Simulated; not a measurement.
# WZr2Se4, r2SCAN with spin-orbit coupling: a self-consistent calculation at fixed positions

Program: an electronic-structure code (development build), plane waves with its own PAW datasets. The cell is a known structure type with other elements put in, at an estimated volume. It was generated, and needn't be a real material.

## Input

Lengths are in Å, energies in eV and positions fractional. Keys for the starting density, mixing and convergence are left out.

```yaml
crystal:
  lattice:
    - [0.0, 5.744134, 0.0]
    - [5.744134, 0.0, 0.0]
    - [2.872067, 2.872067, -5.311626]
  atoms:
    - { symbol: W, position: [0.0, 0.0, 0.0], spin: 1, spin_axis: [0.07596, -0.02891, -0.99669] }
    - { symbol: Zr, position: [0.0, 0.5, 0.0] }
    - { symbol: Zr, position: [0.5, 0.0, 0.0] }
    - { symbol: Se, position: [0.357, 0.357, 0.7622] }
    - { symbol: Se, position: [0.643, 0.1192, 0.2378] }
    - { symbol: Se, position: [0.8808, 0.8808, 0.7622] }
    - { symbol: Se, position: [0.1192, 0.643, 0.2378] }
kpoints:
  mp_grid: { grid: [4, 4, 4], shift: [0.0, 0.0, 0.5] }
magnetization:
  noncollinear: true
  spin_orbit: true
scf:
  occupations: { method: methfessel_paxton, width: 0.2133 }
hamiltonian:
  pseudopotentials: { kind: paw_fr }
  xc: r2scan
basis:
  ecutwfc: 500
```

## Result

- Free energy: -40654.0333 eV per cell, -5807.7190 eV per atom (its zero depends on the PAW datasets)
- Energy extrapolated to zero smearing: -40654.0370 eV per cell
- Valence electrons: 102
- k-points at the start of the run: 64
- Spin: spinor wavefunctions, with every site's spin moment under 0.01 μB

Electrons near each atom are the smooth valence density's integral over a sphere (radii in Å: W 1.40, Zr 1.40, Se 1.40). The spheres may overlap, only waves up to 11 Å⁻¹ are summed, and the values aren't ionic charges.

| Atom | Electrons |
|---|---|
| W 1 | 13.16 |
| Zr 2 | 10.59 |
| Zr 3 | 10.59 |
| Se 4 | 15.60 |
| Se 5 | 15.60 |
| Se 6 | 15.60 |
| Se 7 | 15.60 |

Long-wave Fourier components of the smooth valence density, as its integral over the cell times exp(-iG·r), in electrons:

| h k l | d, Å | Re | Im |
|---|---|---|---|
| 0 0 1 | 5.312 | 34.1 | 0.00 |
| 0 1 0 | 5.053 | 14.0 | 0.00 |
| 0 1 1 | 5.053 | 14.0 | 0.00 |
| 1 0 0 | 5.053 | 14.0 | 0.00 |
| 1 0 1 | 5.053 | 14.0 | 0.00 |
| 1 1 1 | 4.062 | -5.71 | 0.00 |
| 1 -1 0 | 4.062 | -5.71 | 0.00 |
| 1 1 0 | 3.227 | -4.88 | 45.3 |
| 1 1 2 | 3.227 | -4.88 | -45.3 |
| 1 -1 1 | 3.227 | -4.88 | 45.3 |
| 1 -1 -1 | 3.227 | -4.88 | -45.3 |
| 0 1 2 | 3.014 | 5.49 | 0.00 |
| 0 1 -1 | 3.014 | 5.49 | 0.00 |
| 1 0 2 | 3.014 | 5.49 | 0.00 |

This state isn't known to be the ground state.
